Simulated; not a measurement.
# P2Tl2O7F, PBEsol: a self-consistent calculation at fixed positions

Program: an electronic-structure code (development build), plane waves with its own PAW datasets. The cell is a crystal's, with a point defect. It was generated, and needn't be a real material.

## Input

Lengths are in Å, energies in eV and positions fractional. Keys for the starting density, mixing and convergence are left out.

```yaml
crystal:
  lattice:
    - [2.754817, 4.099627, 0.008725]
    - [2.769856, -4.109756, 0.004239]
    - [-0.016991, -0.00396, -7.243271]
  atoms:
    - { symbol: P, position: [0.347981, 0.628269, 0.76443] }
    - { symbol: P, position: [0.640947, 0.351421, 0.227188] }
    - { symbol: Tl, position: [0.010401, 0.017123, 0.011475] }
    - { symbol: Tl, position: [0.012105, 0.011891, 0.501912] }
    - { symbol: O, position: [0.719103, 0.775264, 0.738863] }
    - { symbol: O, position: [0.293516, 0.25454, 0.252389] }
    - { symbol: O, position: [0.764974, 0.711408, 0.253366] }
    - { symbol: O, position: [0.241773, 0.298853, 0.746565] }
    - { symbol: F, position: [0.234417, 0.739528, 0.93031] }
    - { symbol: O, position: [0.788682, 0.281122, 0.429575] }
    - { symbol: O, position: [0.750559, 0.223637, 0.078246] }
    - { symbol: O, position: [0.226155, 0.753004, 0.582012] }
kpoints:
  mp_grid: { grid: [4, 4, 3], shift: [0.0, 0.0, 0.5] }
magnetization:
  spin_polarized: false
scf:
  occupations: { method: cold, width: 0.0306 }
  lower_state_search: "off"
hamiltonian:
  pseudopotentials: { kind: paw }
  xc: pbesol
total_charge: 1
basis:
  ecutwfc: 420
```

## Result

- Free energy: -28800.5325 eV per cell, -2400.0444 eV per atom (its zero depends on the PAW datasets)
- Energy extrapolated to zero smearing: -28800.5325 eV per cell
- Valence electrons: 84
- k-points at the start of the run: 26
- Spin: not polarised

Electrons near each atom are the smooth valence density's integral over a sphere (radii in Å: P 1.39, Tl 1.40, O 0.95, F 0.96). The spheres may overlap, only waves up to 11 Å⁻¹ are summed, and the values aren't ionic charges.

| Atom | Electrons |
|---|---|
| P 1 | 8.69 |
| P 2 | 8.42 |
| Tl 3 | 11.27 |
| Tl 4 | 11.30 |
| O 5 | 5.63 |
| O 6 | 5.74 |
| O 7 | 5.68 |
| O 8 | 5.83 |
| F 9 | 6.87 |
| O 10 | 5.65 |
| O 11 | 5.99 |
| O 12 | 5.73 |

Long-wave Fourier components of the smooth valence density, as its integral over the cell times exp(-iG·r), in electrons:

| h k l | d, Å | Re | Im |
|---|---|---|---|
| 0 0 1 | 7.243 | 0.84 | -0.24 |
| 0 1 0 | 4.591 | 12.4 | -0.92 |
| 1 0 0 | 4.576 | 16.3 | -2.12 |
| 1 -1 0 | 4.105 | 14.5 | 1.06 |
| 0 1 -1 | 3.884 | 14.2 | 0.53 |
| 1 0 -1 | 3.876 | -14.8 | -0.87 |
| 0 1 1 | 3.872 | -12.4 | 0.14 |
| 1 0 1 | 3.861 | 11.8 | -1.16 |
| 0 0 2 | 3.622 | 4.35 | -2.24 |
| 1 -1 -1 | 3.573 | 7.61 | 2.16 |
| 1 -1 1 | 3.569 | -10.5 | 0.16 |
| 0 1 -2 | 2.848 | 16.8 | 2.09 |
| 1 0 -2 | 2.846 | 15.6 | -1.07 |
| 0 1 2 | 2.839 | 15.2 | -3.24 |

This state isn't known to be the ground state.
